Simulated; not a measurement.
# Al4Lu2, r2SCAN: a self-consistent calculation at fixed positions

Program: an electronic-structure code (development build), plane waves with its own PAW datasets. The cell is a known structure type with other elements put in, at an estimated volume. It was generated, and needn't be a real material.

## Input

Lengths are in Å, energies in eV and positions fractional. Keys for the starting density, mixing and convergence are left out.

```yaml
crystal:
  lattice:
    - [0.0, 3.924355, 3.924355]
    - [3.924355, 0.0, 3.924355]
    - [3.924355, 3.924355, 0.0]
  atoms:
    - { symbol: Al, position: [0.625, 0.625, 0.625] }
    - { symbol: Al, position: [0.125, 0.625, 0.625] }
    - { symbol: Al, position: [0.625, 0.625, 0.125] }
    - { symbol: Al, position: [0.625, 0.125, 0.625] }
    - { symbol: Lu, position: [0.0, 0.0, 0.0] }
    - { symbol: Lu, position: [0.25, 0.25, 0.25] }
kpoints:
  mp_grid: { grid: [4, 4, 4], shift: [0.0, 0.0, 0.0] }
magnetization:
  spin_polarized: false
scf:
  occupations: { method: fermi_dirac }
  lower_state_search: "off"
hamiltonian:
  pseudopotentials: { kind: paw }
  xc: r2scan
basis:
  ecutwfc: 500
```

## Result

- Free energy: -31652.4189 eV per cell, -5275.4032 eV per atom (its zero depends on the PAW datasets)
- Energy extrapolated to zero smearing: -31652.3808 eV per cell
- Valence electrons: 62
- k-points at the start of the run: 8
- Spin: not polarised

Electrons near each atom are the smooth valence density's integral over a sphere (radii in Å: Al 1.40, Lu 1.40). The spheres may overlap, only waves up to 11 Å⁻¹ are summed, and the values aren't ionic charges.

| Atom | Electrons |
|---|---|
| Al 1 | 2.13 |
| Al 2 | 2.13 |
| Al 3 | 2.13 |
| Al 4 | 2.13 |
| Lu 5 | 22.85 |
| Lu 6 | 22.85 |

Long-wave Fourier components of the smooth valence density, as its integral over the cell times exp(-iG·r), in electrons:

| h k l | d, Å | Re | Im |
|---|---|---|---|
| 0 1 0 | 4.532 | 18.6 | -18.6 |
| 1 0 0 | 4.532 | 18.6 | -18.6 |
| 0 0 1 | 4.532 | 18.6 | -18.6 |
| 1 1 1 | 4.532 | 18.6 | 18.6 |
| 1 -1 0 | 2.775 | 32.6 | 0.00 |
| 1 2 1 | 2.775 | 32.6 | 0.00 |
| 2 1 1 | 2.775 | 32.6 | 0.00 |
| 0 1 -1 | 2.775 | 32.6 | 0.00 |
| 1 0 -1 | 2.775 | 32.6 | 0.00 |
| 1 1 2 | 2.775 | 32.6 | 0.00 |
| 0 2 1 | 2.366 | 14.6 | 14.6 |
| 2 0 1 | 2.366 | 14.6 | 14.6 |
| 2 2 1 | 2.366 | 14.6 | -14.6 |
| 1 1 -1 | 2.366 | 14.6 | -14.6 |

This state isn't known to be the ground state.
